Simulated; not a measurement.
# Sm2Se6Yb2, PBE: a self-consistent calculation at fixed positions

Program: an electronic-structure code (development build), plane waves with its own PAW datasets. The cell is strained, with displaced atoms. It was generated, and needn't be a real material.

## Input

Lengths are in Å, energies in eV and positions fractional. Keys for the starting density, mixing and convergence are left out.

```yaml
crystal:
  lattice:
    - [3.946748, 0.069387, -0.033425]
    - [1.859648, -6.351625, -0.230542]
    - [0.082849, -0.323368, -10.08662]
  atoms:
    - { symbol: Sm, position: [0.747837, 0.503944, 0.750574], spin: 5.0 }
    - { symbol: Sm, position: [0.233652, 0.501105, 0.244242], spin: 5.0 }
    - { symbol: Se, position: [0.351697, 0.303422, 0.936367], spin: 0.0 }
    - { symbol: Se, position: [0.625477, 0.71121, 0.433076], spin: 0.0 }
    - { symbol: Se, position: [0.649394, 0.704768, 0.058937], spin: 0.0 }
    - { symbol: Se, position: [0.379148, 0.281506, 0.571593], spin: 0.0 }
    - { symbol: Se, position: [0.075326, 0.830199, 0.741963], spin: 0.0 }
    - { symbol: Se, position: [0.889023, 0.194226, 0.247219], spin: 0.0 }
    - { symbol: Yb, position: [0.0186, 0.990962, 0.000223], spin: 1.0 }
    - { symbol: Yb, position: [0.003444, 0.00793, 0.500253], spin: 1.0 }
kpoints:
  mp_grid: { grid: [5, 3, 2], shift: [0.5, 0.0, 0.5] }
magnetization:
  spin_polarized: true
scf:
  occupations: { method: fermi_dirac }
hamiltonian:
  pseudopotentials: { kind: paw }
  xc: pbe
basis:
  ecutwfc: 420
```

## Result

- Free energy: -76909.2348 eV per cell, -7690.9235 eV per atom (its zero depends on the PAW datasets)
- Energy extrapolated to zero smearing: -76908.8530 eV per cell
- Valence electrons: 176
- k-points at the start of the run: 15
- Spin: collinear
- Total spin moment of the cell: about 9.2 μB

Electrons near each atom are the smooth valence density's integral over a sphere (radii in Å: Sm 1.40, Se 1.40, Yb 1.40). The spheres may overlap, only waves up to 11 Å⁻¹ are summed, and the values aren't ionic charges. The spin moments are the program's own, from other spheres that don't overlap.

| Atom | Electrons | Spin moment, μB |
|---|---|---|
| Sm 1 | 13.65 | 5.31 |
| Sm 2 | 13.69 | 5.29 |
| Se 3 | 15.08 | -0.12 |
| Se 4 | 15.01 | -0.12 |
| Se 5 | 15.15 | -0.10 |
| Se 6 | 15.05 | -0.11 |
| Se 7 | 15.17 | -0.11 |
| Se 8 | 15.17 | -0.12 |
| Yb 9 | 22.04 | -0.38 |
| Yb 10 | 22.10 | -0.37 |

Long-wave Fourier components of the smooth valence density, as its integral over the cell times exp(-iG·r), in electrons:

| h k l | d, Å | Re | Im |
|---|---|---|---|
| 0 0 1 | 10.069 | 0.69 | 0.83 |
| 0 1 0 | 6.373 | 12.9 | -0.26 |
| 0 1 1 | 5.553 | -7.37 | 3.46 |
| 0 1 -1 | 5.231 | 1.02 | -0.11 |
| 0 0 2 | 5.034 | 26.1 | -2.75 |
| 0 1 2 | 4.084 | 38.7 | 0.67 |
| 0 1 -2 | 3.830 | 40.1 | 2.85 |
| 1 0 0 | 3.807 | 25.7 | 0.14 |
| 1 1 0 | 3.730 | 28.8 | -1.41 |
| 1 0 -1 | 3.563 | -5.85 | -1.57 |
| 1 0 1 | 3.559 | 9.61 | -2.02 |
| 1 1 1 | 3.541 | -10.9 | 0.76 |
| 1 1 -1 | 3.457 | 6.94 | 0.39 |
| 0 0 3 | 3.356 | 3.33 | 0.79 |

This state isn't known to be the ground state. An open f shell has many self-consistent states, and a run often ends in a higher one.
